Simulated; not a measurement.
# As2Na6, a composed functional: a self-consistent calculation at fixed positions

Program: an electronic-structure code (development build), plane waves with its own PAW datasets. The cell is strained, with displaced atoms. It was generated, and needn't be a real material.

## Input

Lengths are in Å, energies in eV and positions fractional. Keys for the starting density, mixing and convergence are left out.

```yaml
crystal:
  lattice:
    - [4.662967, 0.101722, 0.113187]
    - [-2.24339, 4.186361, -0.125036]
    - [0.197741, -0.138067, 8.906718]
  atoms:
    - { symbol: As, position: [0.351069, 0.660957, 0.245468] }
    - { symbol: As, position: [0.664469, 0.329636, 0.746284] }
    - { symbol: Na, position: [0.994968, 0.988332, 0.248669] }
    - { symbol: Na, position: [0.991366, 0.996376, 0.748821] }
    - { symbol: Na, position: [0.328769, 0.657738, 0.586644] }
    - { symbol: Na, position: [0.654185, 0.33403, 0.083396] }
    - { symbol: Na, position: [0.33946, 0.666827, 0.917006] }
    - { symbol: Na, position: [0.660969, 0.333414, 0.414506] }
kpoints:
  mp_grid: { grid: [4, 4, 2], shift: [0.5, 0.5, 0.5] }
magnetization:
  spin_polarized: false
scf:
  occupations: { method: fermi_dirac }
  lower_state_search: "off"
hamiltonian:
  pseudopotentials: { kind: paw }
  xc: { exchange: { slater: 0.84, rpbe: 0.16 }, correlation: pbe }
basis:
  ecutwfc: 420
```

## Result

- Free energy: -18279.3002 eV per cell, -2284.9125 eV per atom (its zero depends on the PAW datasets)
- Energy extrapolated to zero smearing: -18279.3000 eV per cell
- Valence electrons: 84
- k-points at the start of the run: 16
- Spin: not polarised

Electrons near each atom are the smooth valence density's integral over a sphere (radii in Å: As 1.40, Na 1.40). The spheres may overlap, only waves up to 11 Å⁻¹ are summed, and the values aren't ionic charges.

| Atom | Electrons |
|---|---|
| As 1 | 14.02 |
| As 2 | 14.02 |
| Na 3 | 8.46 |
| Na 4 | 8.47 |
| Na 5 | 8.34 |
| Na 6 | 8.35 |
| Na 7 | 8.34 |
| Na 8 | 8.34 |

Long-wave Fourier components of the smooth valence density, as the integral over the cell of the density times exp(-iG·r), in electrons:

| h k l | d, Å | Re | Im |
|---|---|---|---|
| 0 0 1 | 8.896 | 0.24 | 0.03 |
| 0 0 2 | 4.448 | -25.5 | -1.61 |
| 0 1 0 | 4.233 | -12.8 | 0.15 |
| 1 0 0 | 4.157 | -14.3 | 0.89 |
| 1 -1 0 | 4.006 | -9.29 | 0.57 |
| 0 1 -1 | 3.872 | -7.79 | 0.32 |
| 1 0 1 | 3.804 | -7.74 | 0.79 |
| 0 1 1 | 3.774 | 7.94 | 1.18 |
| 1 -1 1 | 3.733 | 7.40 | -1.34 |
| 1 0 -1 | 3.729 | 6.20 | -1.71 |
| 1 -1 -1 | 3.578 | -6.53 | 2.22 |
| 0 1 -2 | 3.118 | -9.91 | -1.14 |
| 1 0 2 | 3.077 | -9.60 | -0.98 |
| 1 -1 2 | 3.064 | -10.3 | -0.67 |

This state isn't known to be the ground state.
